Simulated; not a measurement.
# YB6N, PBE: a self-consistent calculation at fixed positions

Program: an electronic-structure code (development build), plane waves with its own PAW datasets. The cell is a crystal's, with a point defect. It was generated, and needn't be a real material.

## Input

Lengths are in Å, energies in eV and positions fractional. Keys for the starting density, mixing and convergence are left out.

```yaml
crystal:
  lattice:
    - [4.344631, 0.004698, -0.002197]
    - [0.004698, 4.400766, 0.011512]
    - [-0.002197, 0.011512, 4.380691]
  atoms:
    - { symbol: "Y", position: [0.992085, 0.997436, 0.016315] }
    - { symbol: B, position: [0.205648, 0.520398, 0.489783] }
    - { symbol: B, position: [0.509104, 0.214554, 0.50561] }
    - { symbol: B, position: [0.804351, 0.497302, 0.496139] }
    - { symbol: B, position: [0.509951, 0.780734, 0.501766] }
    - { symbol: B, position: [0.502232, 0.486735, 0.213267] }
    - { symbol: B, position: [0.497444, 0.506114, 0.801785] }
    - { symbol: "N", position: [0.473744, 0.284856, 0.023528] }
kpoints:
  mp_grid: { grid: [4, 4, 4], shift: [0.0, 0.0, 0.5] }
magnetization:
  spin_polarized: true
scf:
  occupations: { method: gaussian, width: 0.0565 }
hamiltonian:
  pseudopotentials: { kind: paw }
  xc: pbe
total_charge: 1
basis:
  ecutwfc: 420
```

## Result

- Free energy: -5175.5582 eV per cell, -646.9448 eV per atom (its zero depends on the PAW datasets)
- Energy extrapolated to zero smearing: -5175.5569 eV per cell
- Valence electrons: 33
- k-points at the start of the run: 32
- Spin: collinear, with every site's spin moment under 0.01 μB

Electrons near each atom are the smooth valence density's integral over a sphere (radii in Å: Y 1.40, B 1.15, N 1.02). The spheres may overlap, only waves up to 11 Å⁻¹ are summed, and the values aren't ionic charges.

| Atom | Electrons |
|---|---|
| Y 1 | 8.50 |
| B 2 | 3.24 |
| B 3 | 3.10 |
| B 4 | 3.25 |
| B 5 | 3.16 |
| B 6 | 4.69 |
| B 7 | 3.97 |
| N 8 | 5.59 |

Long-wave Fourier components of the smooth valence density, as its integral over the cell times exp(-iG·r), in electrons:

| h k l | d, Å | Re | Im |
|---|---|---|---|
| 0 1 0 | 4.401 | -1.10 | -3.86 |
| 0 0 1 | 4.381 | 4.02 | -1.52 |
| 1 0 0 | 4.345 | -3.90 | -0.14 |
| 0 1 1 | 3.113 | 5.69 | -3.80 |
| 0 1 -1 | 3.096 | 6.90 | -3.30 |
| 1 1 0 | 3.095 | 6.96 | 4.03 |
| 1 -1 0 | 3.088 | 7.72 | -3.15 |
| 1 0 -1 | 3.086 | 3.08 | -0.38 |
| 1 0 1 | 3.083 | 2.92 | -0.57 |
| 1 1 1 | 2.531 | 6.23 | 2.67 |
| 1 -1 -1 | 2.529 | 7.45 | -2.01 |
| 1 1 -1 | 2.524 | 5.03 | 3.68 |
| 1 -1 1 | 2.519 | 6.42 | -3.24 |
| 0 2 0 | 2.200 | 2.66 | 1.12 |

This state isn't known to be the ground state.
